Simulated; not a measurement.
# Ho2O2Cl2, r2SCANh: a self-consistent calculation at fixed positions

Program: an electronic-structure code (development build), plane waves with its own PAW datasets. The cell matches entry 9009168 of the Crystallography Open Database, at 1.019 times its volume per atom.

## Input

Lengths are in Å, energies in eV and positions fractional. Keys for the starting density, mixing and convergence are left out.

```yaml
crystal:
  lattice:
    - [3.917642, 0.0, 0.0]
    - [0.0, 3.917642, 0.0]
    - [0.0, 0.0, 6.64379]
  atoms:
    - { symbol: Ho, position: [0.0, 0.5, 0.17], spin: 2.8 }
    - { symbol: Ho, position: [0.5, 0.0, 0.83], spin: -2.8 }
    - { symbol: O, position: [0.0, 0.0, 0.0], spin: 0.0 }
    - { symbol: O, position: [0.5, 0.5, 0.0], spin: 0.0 }
    - { symbol: Cl, position: [0.0, 0.5, 0.63], spin: 0.0 }
    - { symbol: Cl, position: [0.5, 0.0, 0.37], spin: 0.0 }
  symmetry: { detect: false, time_reversal: true }
kpoints:
  mp_grid: { grid: [3, 3, 2], shift: [0, 0, 0] }
magnetization:
  spin_polarized: true
scf:
  occupations: { method: fermi_dirac }
hamiltonian:
  pseudopotentials: { kind: paw }
  xc: r2scanh
basis:
  ecutwfc: 500
```

## Result

The hybrid ran on the mesh above. Its free energy and density were then corrected to a 5×5×3 mesh, by adding the change that an r2SCAN run showed between the two meshes.

- Free energy: -25979.9040 eV per cell, -4329.9840 eV per atom (its zero depends on the PAW datasets)
- Valence electrons: 68
- k-points at the start of the run: 10
- Spin: collinear
- Total spin moment of the cell: about 0.0 μB

Electrons near each atom are the smooth valence density's integral over a sphere (radii in Å: Ho 1.40, O 0.95, Cl 1.28). The spheres may overlap, only waves up to 11 Å⁻¹ are summed, and the values aren't ionic charges. The spin moments are the program's own, from other spheres that don't overlap.

| Atom | Electrons | Spin moment, μB |
|---|---|---|
| Ho 1 | 18.78 | 3.96 |
| Ho 2 | 18.78 | -3.96 |
| O 3 | 5.80 | 0.00 |
| O 4 | 5.80 | 0.00 |
| Cl 5 | 6.29 | 0.00 |
| Cl 6 | 6.29 | 0.00 |

Long-wave Fourier components of the smooth valence density, as its integral over the cell times exp(-iG·r), in electrons:

| h k l | d, Å | Re | Im |
|---|---|---|---|
| 0 0 1 | 6.644 | 21.1 | 0.00 |
| 0 1 1 | 3.375 | 0.00 | 19.2 |
| 0 1 -1 | 3.375 | 0.00 | -19.2 |
| 1 0 1 | 3.375 | 0.00 | -19.2 |
| 1 0 -1 | 3.375 | 0.00 | 19.2 |
| 0 0 2 | 3.322 | -5.97 | 0.00 |
| 1 1 0 | 2.770 | -22.8 | 0.00 |
| 1 -1 0 | 2.770 | -22.8 | 0.00 |
| 1 1 1 | 2.557 | 0.44 | 0.00 |
| 1 1 -1 | 2.557 | 0.43 | 0.00 |
| 1 -1 1 | 2.557 | 0.43 | 0.00 |
| 1 -1 -1 | 2.557 | 0.44 | 0.00 |
| 0 1 2 | 2.534 | 0.00 | 25.3 |
| 0 1 -2 | 2.534 | 0.00 | -25.3 |

This state isn't known to be the ground state. A hybrid can settle in a wrong state on a partly filled d or f shell, so these values are doubtful.
